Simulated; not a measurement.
# EuRu2Ge2, PBE +U: a self-consistent calculation at fixed positions

Program: an electronic-structure code (development build), plane waves with its own PAW datasets. The cell is a known structure type with other elements put in, at an estimated volume. It was generated, and needn't be a real material.

## Input

Lengths are in Å, energies in eV and positions fractional. Keys for the starting density, mixing and convergence are left out.

```yaml
crystal:
  lattice:
    - [0.0, 4.36404072, 0.0]
    - [4.36404072, 0.0, 0.0]
    - [2.18201986, 2.18201986, -5.08036258]
  atoms:
    - { symbol: Eu, position: [0.0, 0.0, 0.0] }
    - { symbol: Ru, position: [0.75, 0.25, 0.5] }
    - { symbol: Ru, position: [0.25, 0.75, 0.5] }
    - { symbol: Ge, position: [0.371, 0.371, 0.258] }
    - { symbol: Ge, position: [0.629, 0.629, 0.742] }
kpoints:
  mp_grid: { grid: [5, 5, 4], shift: [0.0, 0.0, 0.5] }
magnetization:
  spin_polarized: true
scf:
  occupations: { method: fermi_dirac }
hamiltonian:
  pseudopotentials: { kind: paw }
  xc: pbe
  hubbard:
    projectors: all-electron-ortho-atomic
    sites:
      - { species: Eu, l: f, u_eff: 6.19 }
      - { species: Ru, l: d, u_eff: 2.74 }
basis:
  ecutwfc: 420
```

## Result

- Free energy: -29110.9294 eV per cell, -5822.1859 eV per atom (its zero depends on the PAW datasets)
- Energy extrapolated to zero smearing: -29110.8908 eV per cell
- Valence electrons: 77
- k-points at the start of the run: 30
- Spin: collinear
- Total spin moment of the cell: about 7.1 μB

Electrons near each atom are the smooth valence density's integral over a sphere (radii in Å: Eu 1.40, Ru 1.40, Ge 1.40). The spheres may overlap, only waves up to 11 Å⁻¹ are summed, and the values aren't ionic charges. The spin moments are the program's own, from other spheres that don't overlap.

| Atom | Electrons | Spin moment, μB |
|---|---|---|
| Eu 1 | 14.87 | 6.94 |
| Ru 2 | 15.23 | -0.04 |
| Ru 3 | 15.23 | -0.04 |
| Ge 4 | 13.23 | 0.00 |
| Ge 5 | 13.23 | 0.00 |

Long-wave Fourier components of the smooth valence density, as its integral over the cell times exp(-iG·r), in electrons:

| h k l | d, Å | Re | Im |
|---|---|---|---|
| 0 0 1 | 5.080 | -14.4 | 0.00 |
| 0 1 1 | 4.010 | -3.26 | 0.00 |
| 1 0 1 | 4.010 | -3.26 | 0.00 |
| 0 1 0 | 4.010 | -3.26 | 0.00 |
| 1 0 0 | 4.010 | -3.26 | 0.00 |
| 1 1 1 | 3.086 | 9.74 | 0.00 |
| 1 -1 0 | 3.086 | 9.74 | 0.00 |
| 0 1 2 | 2.676 | 22.5 | 0.00 |
| 1 0 2 | 2.676 | 22.5 | 0.00 |
| 0 1 -1 | 2.676 | 22.5 | 0.00 |
| 1 0 -1 | 2.676 | 22.5 | 0.00 |
| 1 1 0 | 2.637 | 24.8 | 0.00 |
| 1 1 2 | 2.637 | 24.8 | 0.00 |
| 1 -1 1 | 2.637 | 24.8 | 0.00 |

This state isn't known to be the ground state.
